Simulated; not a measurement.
# HfCo2Sn, PBE with spin-orbit coupling: a self-consistent calculation at fixed positions

Program: an electronic-structure code (development build), plane waves with its own PAW datasets. The cell matches entry 1540771 of the Crystallography Open Database, at 0.981 times its volume per atom.

## Input

Lengths are in Å, energies in eV and positions fractional. Keys for the starting density, mixing and convergence are left out.

```yaml
crystal:
  lattice:
    - [0.0, 3.089452, 3.089452]
    - [3.089452, 0.0, 3.089452]
    - [3.089452, 3.089452, 0.0]
  atoms:
    - { symbol: Hf, position: [0.0, 0.0, 0.0] }
    - { symbol: Co, position: [0.25, 0.25, 0.25], spin: 3, spin_axis: [0.19283, 0.56635, -0.80129] }
    - { symbol: Co, position: [0.75, 0.75, 0.75], spin: 3, spin_axis: [0.19283, 0.56635, -0.80129] }
    - { symbol: Sn, position: [0.5, 0.5, 0.5] }
kpoints:
  mp_grid: { grid: [5, 5, 5], shift: [0.0, 0.0, 0.0] }
magnetization:
  noncollinear: true
  spin_orbit: true
scf:
  occupations: { method: fermi_dirac, width: 0.0878 }
hamiltonian:
  pseudopotentials: { kind: paw_fr }
  xc: pbe
basis:
  ecutwfc: 420
```

## Result

- Free energy: -32020.6484 eV per cell, -8005.1621 eV per atom (its zero depends on the PAW datasets)
- Energy extrapolated to zero smearing: -32020.6360 eV per cell
- Valence electrons: 74
- k-points at the start of the run: 63
- Spin: spinor wavefunctions
- Total spin moment of the cell: about (0.4, 1.1, -1.6) μB

Electrons near each atom are the smooth valence density's integral over a sphere (radii in Å: Hf 1.40, Co 1.39, Sn 1.40). The spheres may overlap, only waves up to 11 Å⁻¹ are summed, and the values aren't ionic charges. The spin moments are the program's own, under a smooth weight round each atom that overlaps its neighbours', so an atom can show some of a neighbour's spin and they needn't add up to the total.

| Atom | Electrons | Spin moment (x, y, z), μB |
|---|---|---|
| Hf 1 | 24.14 | -0.01, -0.02, 0.03 |
| Co 2 | 16.97 | 0.19, 0.55, -0.78 |
| Co 3 | 16.97 | 0.19, 0.55, -0.78 |
| Sn 4 | 12.51 | 0.00, 0.01, -0.01 |

Long-wave Fourier components of the smooth valence density, as its integral over the cell times exp(-iG·r), in electrons:

| h k l | d, Å | Re | Im |
|---|---|---|---|
| 0 0 1 | 3.567 | 9.93 | 0.00 |
| 0 1 0 | 3.567 | 9.93 | 0.00 |
| 1 0 0 | 3.567 | 9.93 | 0.00 |
| 1 1 1 | 3.567 | 9.93 | 0.00 |
| 0 1 1 | 3.090 | 0.44 | 0.00 |
| 1 0 1 | 3.090 | 0.44 | 0.00 |
| 1 1 0 | 3.090 | 0.44 | 0.00 |
| 0 1 -1 | 2.185 | 39.7 | 0.00 |
| 1 0 -1 | 2.185 | 39.7 | 0.00 |
| 1 1 2 | 2.185 | 39.7 | 0.00 |
| 1 -1 0 | 2.185 | 39.7 | 0.00 |
| 1 2 1 | 2.185 | 39.7 | 0.00 |
| 2 1 1 | 2.185 | 39.7 | 0.00 |
| 0 1 2 | 1.863 | 6.37 | 0.00 |

This state isn't known to be the ground state.
